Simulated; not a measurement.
# IrO6Ba2Sr, PBE: a self-consistent calculation at fixed positions

Program: an electronic-structure code (development build), plane waves with its own PAW datasets. The cell is strained, with displaced atoms. It was generated, and needn't be a real material.

## Input

Lengths are in Å, energies in eV and positions fractional. Keys for the starting density, mixing and convergence are left out.

```yaml
crystal:
  lattice:
    - [6.035095, 0.104801, -0.073427]
    - [3.06485, 5.417122, -0.094016]
    - [2.943443, 1.76811, 5.007571]
  atoms:
    - { symbol: Ir, position: [0.499212, 0.502972, 0.501951] }
    - { symbol: O, position: [0.727376, 0.726462, 0.28802] }
    - { symbol: O, position: [0.300106, 0.712816, 0.724941] }
    - { symbol: O, position: [0.717564, 0.258593, 0.733013] }
    - { symbol: O, position: [0.266632, 0.277232, 0.738827] }
    - { symbol: O, position: [0.295184, 0.744203, 0.263566] }
    - { symbol: O, position: [0.7488, 0.247192, 0.281995] }
    - { symbol: Ba, position: [0.260909, 0.228861, 0.253888] }
    - { symbol: Ba, position: [0.741366, 0.749542, 0.756693] }
    - { symbol: Sr, position: [0.996513, 0.00151, 0.001895] }
kpoints:
  mp_grid: { grid: [4, 4, 4], shift: [0.5, 0.5, 0.0] }
magnetization:
  spin_polarized: false
scf:
  occupations: { method: fermi_dirac }
  lower_state_search: "off"
hamiltonian:
  pseudopotentials: { kind: paw }
  xc: pbe
basis:
  ecutwfc: 420
```

## Result

- Free energy: -30788.4693 eV per cell, -3078.8469 eV per atom (its zero depends on the PAW datasets)
- Energy extrapolated to zero smearing: -30788.3302 eV per cell
- Valence electrons: 83
- k-points at the start of the run: 32
- Spin: not polarised

Electrons near each atom are the smooth valence density's integral over a sphere (radii in Å: Ir 1.40, O 0.95, Ba 1.40, Sr 1.40). The spheres may overlap, only waves up to 11 Å⁻¹ are summed, and the values aren't ionic charges.

| Atom | Electrons |
|---|---|
| Ir 1 | 16.63 |
| O 2 | 5.62 |
| O 3 | 5.68 |
| O 4 | 5.66 |
| O 5 | 5.60 |
| O 6 | 5.67 |
| O 7 | 5.61 |
| Ba 8 | 7.32 |
| Ba 9 | 7.32 |
| Sr 10 | 8.30 |

Long-wave Fourier components of the smooth valence density, as its integral over the cell times exp(-iG·r), in electrons:

| h k l | d, Å | Re | Im |
|---|---|---|---|
| 0 1 0 | 5.095 | -8.85 | 0.05 |
| 0 0 1 | 5.061 | -10.9 | 0.23 |
| 1 1 1 | 4.958 | -12.3 | 0.61 |
| 1 0 0 | 4.941 | -12.7 | 0.51 |
| 1 1 0 | 4.434 | 18.8 | -1.68 |
| 0 1 1 | 4.330 | 19.0 | -2.98 |
| 1 0 1 | 4.263 | 19.0 | -1.84 |
| 0 1 -1 | 3.134 | 13.5 | 1.60 |
| 1 2 1 | 3.110 | 13.2 | -0.09 |
| 1 0 -1 | 3.086 | 13.6 | 0.28 |
| 1 -1 0 | 3.041 | 13.4 | 2.84 |
| 1 1 2 | 3.035 | 13.4 | -1.06 |
| 2 1 1 | 3.016 | 13.6 | -0.66 |
| 1 2 0 | 2.694 | -0.52 | 0.10 |

This state isn't known to be the ground state.
